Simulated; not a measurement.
# Ca2Au4, HSE06: a self-consistent calculation at fixed positions

Program: an electronic-structure code (development build), plane waves with its own PAW datasets. The cell is strained, with displaced atoms. It was generated, and needn't be a real material.

## Input

Lengths are in Å, energies in eV and positions fractional. Keys for the starting density, mixing and convergence are left out.

```yaml
crystal:
  lattice:
    - [-2.384498, 3.634164, 4.134604]
    - [4.702301, -0.036481, -0.006]
    - [2.32831, 3.586395, -4.124676]
  atoms:
    - { symbol: Ca, position: [0.833531, 0.636576, 0.70365] }
    - { symbol: Ca, position: [0.176689, 0.467248, 0.304369] }
    - { symbol: Au, position: [0.192133, 0.176682, 0.865399] }
    - { symbol: Au, position: [0.627928, 0.183067, 0.297701] }
    - { symbol: Au, position: [0.781739, 0.82807, 0.116243] }
    - { symbol: Au, position: [0.34924, 0.83303, 0.717935] }
kpoints:
  mp_grid: { grid: [2, 3, 2], shift: [0, 0, 0] }
magnetization:
  spin_polarized: false
scf:
  occupations: { method: fermi_dirac }
hamiltonian:
  pseudopotentials: { kind: paw }
  xc: hse06
basis:
  ecutwfc: 420
```

## Result

The hybrid ran on the mesh above. Its free energy and density were then corrected to a 4×5×4 mesh, by adding the change that a PBE run showed between the two meshes.

- Free energy: -56247.8329 eV per cell, -9374.6388 eV per atom (its zero depends on the PAW datasets)
- Valence electrons: 96
- k-points at the start of the run: 8
- Spin: not polarised

Electrons near each atom are the smooth valence density's integral over a sphere (radii in Å: Ca 1.40, Au 1.40). The spheres may overlap, only waves up to 11 Å⁻¹ are summed, and the values aren't ionic charges.

| Atom | Electrons |
|---|---|
| Ca 1 | 8.40 |
| Ca 2 | 8.34 |
| Au 3 | 17.94 |
| Au 4 | 17.87 |
| Au 5 | 17.89 |
| Au 6 | 17.92 |

Long-wave Fourier components of the smooth valence density, as its integral over the cell times exp(-iG·r), in electrons:

| h k l | d, Å | Re | Im |
|---|---|---|---|
| 1 0 0 | 5.441 | -4.22 | -0.99 |
| 0 0 1 | 5.427 | 9.89 | 1.86 |
| 1 0 -1 | 4.127 | -21.6 | -2.49 |
| 1 -1 -1 | 4.090 | 16.6 | -1.31 |
| 0 1 0 | 4.081 | 15.2 | 2.98 |
| 1 -1 0 | 3.968 | 0.76 | -0.55 |
| 0 1 1 | 3.912 | -3.24 | 4.92 |
| 1 0 1 | 3.610 | 35.5 | 4.62 |
| 2 -1 -1 | 2.865 | -12.9 | -1.70 |
| 0 1 -1 | 2.855 | 17.6 | -1.87 |
| 1 -1 -2 | 2.840 | 17.4 | 5.76 |
| 1 1 0 | 2.838 | -15.8 | 2.30 |
| 2 -1 0 | 2.727 | 27.4 | 5.99 |
| 2 0 0 | 2.721 | -27.3 | -3.16 |

This state isn't known to be the ground state.
